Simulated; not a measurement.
# Sb2Tl8Li6, r2SCAN: a self-consistent calculation at fixed positions

Program: an electronic-structure code (development build), plane waves with its own PAW datasets. The cell is a known structure type with other elements put in, at an estimated volume. It was generated, and needn't be a real material.

## Input

Lengths are in Å, energies in eV and positions fractional. Keys for the starting density, mixing and convergence are left out.

```yaml
crystal:
  lattice:
    - [6.347431, 0.0, 0.0]
    - [0.0, 7.499334, 0.0]
    - [-2.045164, 0.0, 5.987415]
  atoms:
    - { symbol: Sb, position: [0.0, 0.14338, 0.25] }
    - { symbol: Sb, position: [0.0, 0.85662, 0.75] }
    - { symbol: Tl, position: [0.2214, 0.1021, 0.9964] }
    - { symbol: Tl, position: [0.7786, 0.1021, 0.5036] }
    - { symbol: Tl, position: [0.7786, 0.8979, 0.0036] }
    - { symbol: Tl, position: [0.2214, 0.8979, 0.4964] }
    - { symbol: Tl, position: [0.7545, 0.3591, 0.0231] }
    - { symbol: Tl, position: [0.2455, 0.3591, 0.4769] }
    - { symbol: Tl, position: [0.2455, 0.6409, 0.9769] }
    - { symbol: Tl, position: [0.7545, 0.6409, 0.5231] }
    - { symbol: Li, position: [0.0, 0.6161, 0.25] }
    - { symbol: Li, position: [0.0, 0.3839, 0.75] }
    - { symbol: Li, position: [0.5, 0.1485, 0.75] }
    - { symbol: Li, position: [0.5, 0.8515, 0.25] }
    - { symbol: Li, position: [0.5, 0.4227, 0.25] }
    - { symbol: Li, position: [0.5, 0.5773, 0.75] }
kpoints:
  mp_grid: { grid: [3, 3, 3], shift: [0.5, 0.5, 0.0] }
magnetization:
  spin_polarized: false
scf:
  occupations: { method: fermi_dirac }
  lower_state_search: "off"
hamiltonian:
  pseudopotentials: { kind: paw }
  xc: r2scan
basis:
  ecutwfc: 500
```

## Result

- Free energy: -105880.4998 eV per cell, -6617.5312 eV per atom (its zero depends on the PAW datasets)
- Energy extrapolated to zero smearing: -105880.3995 eV per cell
- Valence electrons: 152
- k-points at the start of the run: 10
- Spin: not polarised

Electrons near each atom are the smooth valence density's integral over a sphere (radii in Å: Sb 1.40, Tl 1.40, Li 1.40). The spheres may overlap, only waves up to 11 Å⁻¹ are summed, and the values aren't ionic charges.

| Atom | Electrons |
|---|---|
| Sb 1 | 14.20 |
| Sb 2 | 14.20 |
| Tl 3 | 11.74 |
| Tl 4 | 11.74 |
| Tl 5 | 11.74 |
| Tl 6 | 11.74 |
| Tl 7 | 11.70 |
| Tl 8 | 11.70 |
| Tl 9 | 11.70 |
| Tl 10 | 11.70 |
| Li 11 | 3.03 |
| Li 12 | 3.03 |
| Li 13 | 3.06 |
| Li 14 | 3.06 |
| Li 15 | 3.06 |
| Li 16 | 3.06 |

Long-wave Fourier components of the smooth valence density, as its integral over the cell times exp(-iG·r), in electrons:

| h k l | d, Å | Re | Im |
|---|---|---|---|
| 0 1 0 | 7.499 | 18.9 | 0.00 |
| 1 0 0 | 6.007 | 29.4 | 0.00 |
| 1 1 0 | 4.688 | 17.3 | 0.00 |
| 1 -1 0 | 4.688 | 17.3 | 0.00 |
| 0 1 1 | 4.679 | -17.5 | 0.00 |
| 0 1 -1 | 4.679 | 17.5 | 0.00 |
| 1 1 -1 | 4.248 | 22.6 | 0.00 |
| 1 -1 -1 | 4.248 | -22.6 | 0.00 |
| 0 2 0 | 3.750 | -0.15 | 0.00 |
| 1 1 1 | 3.308 | -8.52 | 0.00 |
| 1 -1 1 | 3.308 | 8.52 | 0.00 |
| 1 2 0 | 3.181 | -3.60 | 0.00 |
| 1 -2 0 | 3.181 | -3.60 | 0.00 |
| 0 2 1 | 3.178 | -10.5 | 0.00 |

This state isn't known to be the ground state.
